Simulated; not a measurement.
# NiO2H2, a composed functional: a self-consistent calculation at fixed positions

Program: an electronic-structure code (development build), plane waves with its own PAW datasets. The cell matches entry 1548811 of the Crystallography Open Database, at 1.021 times its volume per atom.

## Input

Lengths are in Å, energies in eV and positions fractional. Keys for the starting density, mixing and convergence are left out.

```yaml
crystal:
  lattice:
    - [3.148221, 0.0, 0.0]
    - [-1.57411, 2.726441, 0.0]
    - [0.0, 0.0, 4.637554]
  atoms:
    - { symbol: Ni, position: [0.0, 0.0, 0.0], spin: 2.0 }
    - { symbol: O, position: [0.3333, 0.6667, 0.2153] }
    - { symbol: O, position: [0.6667, 0.3333, 0.7847] }
    - { symbol: H, position: [0.3333, 0.6667, 0.4537] }
    - { symbol: H, position: [0.6667, 0.3333, 0.5463] }
kpoints:
  mp_grid: { grid: [4, 4, 2], shift: [0, 0, 0] }
magnetization:
  spin_polarized: true
scf:
  occupations: { method: fermi_dirac }
hamiltonian:
  pseudopotentials: { kind: paw }
  xc: { preset: r2scan0, exx: 0.368 }
basis:
  ecutwfc: 500
```

## Result

The hybrid ran on the mesh above. Its free energy and density were then corrected to a 7×7×4 mesh, by adding the change that an r2SCAN run showed between the two meshes.

- Free energy: -7010.6139 eV per cell, -1402.1228 eV per atom (its zero depends on the PAW datasets)
- Valence electrons: 32
- k-points at the start of the run: 14
- Spin: collinear
- Total spin moment of the cell: about 2.0 μB

Electrons near each atom are the smooth valence density's integral over a sphere (radii in Å: Ni 1.38, O 0.95, H 0.66). The spheres may overlap, only waves up to 11 Å⁻¹ are summed, and the values aren't ionic charges. The spin moments are the program's own, from other spheres that don't overlap.

| Atom | Electrons | Spin moment, μB |
|---|---|---|
| Ni 1 | 17.54 | 1.79 |
| O 2 | 5.82 | 0.06 |
| O 3 | 5.82 | 0.06 |
| H 4 | 0.76 | 0.00 |
| H 5 | 0.76 | 0.00 |

Long-wave Fourier components of the smooth valence density, as its integral over the cell times exp(-iG·r), in electrons:

| h k l | d, Å | Re | Im |
|---|---|---|---|
| 0 0 1 | 4.638 | 16.6 | 0.00 |
| 1 0 0 | 2.726 | 8.18 | 0.00 |
| 0 1 0 | 2.726 | 8.18 | 0.00 |
| 1 -1 0 | 2.726 | 8.18 | 0.00 |
| 1 0 1 | 2.350 | 4.92 | 0.00 |
| 1 0 -1 | 2.350 | 17.8 | 0.00 |
| 0 1 1 | 2.350 | 17.8 | 0.00 |
| 0 1 -1 | 2.350 | 4.92 | 0.00 |
| 1 -1 1 | 2.350 | 17.8 | 0.00 |
| 1 -1 -1 | 2.350 | 4.92 | 0.00 |
| 0 0 2 | 2.319 | 5.54 | 0.00 |
| 1 0 2 | 1.766 | 9.99 | 0.00 |
| 1 0 -2 | 1.766 | 13.0 | 0.00 |
| 0 1 2 | 1.766 | 13.0 | 0.00 |

This state isn't known to be the ground state.
